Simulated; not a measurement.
# P2K3CsBe, PBE with spin-orbit coupling: a self-consistent calculation at fixed positions

Program: an electronic-structure code (development build), plane waves with its own PAW datasets. The cell is a crystal's, with a point defect. It was generated, and needn't be a real material.

## Input

Lengths are in Å, energies in eV and positions fractional. Keys for the starting density, mixing and convergence are left out.

```yaml
crystal:
  lattice:
    - [5.683133, 0.015753, 0.008549]
    - [-2.827924, 4.906502, 0.027979]
    - [0.003721, -3.220416, 8.531568]
  atoms:
    - { symbol: P, position: [0.021859, 0.130681, 0.245884] }
    - { symbol: P, position: [0.946213, 0.844028, 0.763684] }
    - { symbol: K, position: [0.370258, 0.75321, 0.120177] }
    - { symbol: K, position: [0.615331, 0.275175, 0.879379] }
    - { symbol: K, position: [0.203478, 0.408358, 0.642819] }
    - { symbol: Cs, position: [0.797015, 0.597153, 0.369537] }
    - { symbol: Be, position: [0.021006, 0.030866, 0.996529] }
kpoints:
  mp_grid: { grid: [4, 4, 2], shift: [0.5, 0.5, 0.5] }
magnetization:
  noncollinear: true
  spin_orbit: true
scf:
  occupations: { method: fermi_dirac, width: 0.0161 }
hamiltonian:
  pseudopotentials: { kind: paw_fr }
  xc: pbe
total_charge: -1
basis:
  ecutwfc: 420
```

## Result

- Free energy: -11889.2225 eV per cell, -1698.4604 eV per atom (its zero depends on the PAW datasets)
- Energy extrapolated to zero smearing: -11889.2206 eV per cell
- Valence electrons: 49
- k-points at the start of the run: 16
- Spin: spinor wavefunctions, with every site's spin moment under 0.01 μB

Electrons near each atom are the smooth valence density's integral over a sphere (radii in Å: P 1.39, K 1.40, Cs 1.40, Be 1.31). The spheres may overlap, only waves up to 11 Å⁻¹ are summed, and the values aren't ionic charges.

| Atom | Electrons |
|---|---|
| P 1 | 4.41 |
| P 2 | 4.47 |
| K 3 | 7.87 |
| K 4 | 7.87 |
| K 5 | 7.86 |
| Cs 6 | 6.75 |
| Be 7 | 2.00 |

Long-wave Fourier components of the smooth valence density, as its integral over the cell times exp(-iG·r), in electrons:

| h k l | d, Å | Re | Im |
|---|---|---|---|
| 0 0 1 | 8.553 | 3.74 | 0.78 |
| 1 0 0 | 4.851 | 2.10 | -1.04 |
| 1 -1 0 | 4.824 | 1.91 | 0.21 |
| 0 1 -1 | 4.815 | -1.41 | 2.51 |
| 0 1 0 | 4.609 | -5.39 | -0.37 |
| 1 0 -1 | 4.589 | -8.36 | 0.14 |
| 1 -1 1 | 4.578 | -4.45 | -0.10 |
| 0 0 2 | 4.276 | -6.49 | -0.81 |
| 1 0 1 | 3.927 | -6.51 | 0.31 |
| 1 -1 -1 | 3.905 | -8.68 | -2.74 |
| 0 1 -2 | 3.877 | -7.05 | -0.23 |
| 0 1 1 | 3.572 | 13.7 | -1.91 |
| 1 -1 2 | 3.540 | 14.2 | 0.08 |
| 1 0 -2 | 3.540 | 12.3 | 0.84 |

This state isn't known to be the ground state.
